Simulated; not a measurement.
# Co, revPBE: a self-consistent calculation at fixed positions

Program: an electronic-structure code (development build), plane waves with its own PAW datasets. The system is an isolated atom, molecule or cluster in a periodic box.

## Input

Lengths are in Å, energies in eV and positions fractional. Keys for the starting density, mixing and convergence are left out.

```yaml
crystal:
  lattice:
    - [8.578371, 0.0, 0.0]
    - [0.0, 11.170519, 0.0]
    - [0.0, 0.0, 10.99197]
  atoms:
    - { symbol: Co, position: [0.949361, 0.618861, 0.753522] }
kpoints:
  mp_grid: { grid: [1, 1, 1], shift: [0.0, 0.0, 0.0] }
magnetization:
  spin_polarized: false
scf:
  occupations: { method: fermi_dirac }
  lower_state_search: "off"
hamiltonian:
  pseudopotentials: { kind: paw }
  xc: revpbe
basis:
  ecutwfc: 420
```

## Result

- Free energy: -5123.6241 eV per cell, -5123.6241 eV per atom (its zero depends on the PAW datasets)
- Energy extrapolated to zero smearing: -5123.2984 eV per cell
- Valence electrons: 17
- k-points at the start of the run: 1
- Spin: not polarised

Electrons near each atom are the smooth valence density's integral over a sphere (radii in Å: Co 1.39). The spheres may overlap, only waves up to 11 Å⁻¹ are summed, and the values aren't ionic charges.

| Atom | Electrons |
|---|---|
| Co 1 | 15.76 |

Long-wave Fourier components of the smooth valence density, as its integral over the cell times exp(-iG·r), in electrons:

| h k l | d, Å | Re | Im |
|---|---|---|---|
| 0 1 0 | 11.171 | -12.1 | 11.2 |
| 0 0 1 | 10.992 | 0.36 | 16.5 |
| 1 0 0 | 8.578 | 15.4 | 5.07 |
| 0 1 1 | 7.835 | -11.2 | -11.5 |
| 0 1 -1 | 7.835 | 10.6 | 12.0 |
| 1 1 0 | 6.804 | -14.4 | 6.56 |
| 1 -1 0 | 6.804 | -7.65 | -13.8 |
| 1 0 1 | 6.763 | -4.60 | 15.1 |
| 1 0 -1 | 6.763 | 5.27 | -14.9 |
| 1 1 1 | 5.785 | -6.71 | -13.9 |
| 1 1 -1 | 5.785 | 6.09 | 14.1 |
| 1 -1 1 | 5.785 | 13.3 | -7.76 |
| 1 -1 -1 | 5.785 | -13.6 | 7.16 |
| 0 2 0 | 5.585 | 1.18 | -15.3 |

This state isn't known to be the ground state.
